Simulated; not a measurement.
# MgPbLi2, r2SCAN: a self-consistent calculation at fixed positions

Program: an electronic-structure code (development build), plane waves with its own PAW datasets. The cell is strained, with displaced atoms. It was generated, and needn't be a real material.

## Input

Lengths are in Å, energies in eV and positions fractional. Keys for the starting density, mixing and convergence are left out.

```yaml
crystal:
  lattice:
    - [-0.003679, 3.327456, 3.321683]
    - [3.398117, -0.048366, 3.36637]
    - [3.499757, 3.473783, -0.150007]
  atoms:
    - { symbol: Mg, position: [0.008498, 0.991627, 0.010209] }
    - { symbol: Pb, position: [0.504524, 0.50736, 0.505788] }
    - { symbol: Li, position: [0.255963, 0.250989, 0.245448] }
    - { symbol: Li, position: [0.744991, 0.744485, 0.747927] }
kpoints:
  mp_grid: { grid: [5, 5, 5], shift: [0.5, 0.5, 0.0] }
magnetization:
  spin_polarized: false
scf:
  occupations: { method: gaussian, width: 0.0768 }
  lower_state_search: "off"
hamiltonian:
  pseudopotentials: { kind: paw }
  xc: r2scan
basis:
  ecutwfc: 500
```

## Result

- Free energy: -14258.6735 eV per cell, -3564.6684 eV per atom (its zero depends on the PAW datasets)
- Energy extrapolated to zero smearing: -14258.6704 eV per cell
- Valence electrons: 30
- k-points at the start of the run: 63
- Spin: not polarised

Electrons near each atom are the smooth valence density's integral over a sphere (radii in Å: Mg 1.40, Pb 1.40, Li 1.40). The spheres may overlap, only waves up to 11 Å⁻¹ are summed, and the values aren't ionic charges.

| Atom | Electrons |
|---|---|
| Mg 1 | 8.76 |
| Pb 2 | 12.12 |
| Li 3 | 2.67 |
| Li 4 | 2.68 |

Long-wave Fourier components of the smooth valence density, as the integral over the cell of the density times exp(-iG·r), in electrons:

| h k l | d, Å | Re | Im |
|---|---|---|---|
| 0 0 1 | 4.115 | -1.86 | -0.16 |
| 0 1 0 | 3.958 | -1.82 | 0.86 |
| 1 0 0 | 3.888 | -1.81 | -0.15 |
| 1 1 1 | 3.882 | -1.39 | 0.54 |
| 0 1 1 | 3.449 | 12.1 | -0.94 |
| 1 0 1 | 3.420 | 12.0 | -1.50 |
| 1 1 0 | 3.414 | 11.9 | -0.68 |
| 0 1 -1 | 2.487 | 15.6 | 0.68 |
| 1 0 -1 | 2.463 | 15.5 | 0.04 |
| 1 1 2 | 2.462 | 15.4 | -1.51 |
| 1 -1 0 | 2.396 | 15.2 | -0.63 |
| 1 2 1 | 2.391 | 15.1 | -0.80 |
| 2 1 1 | 2.351 | 14.8 | -1.41 |
| 0 1 2 | 2.120 | 1.35 | 0.10 |

This state isn't known to be the ground state.
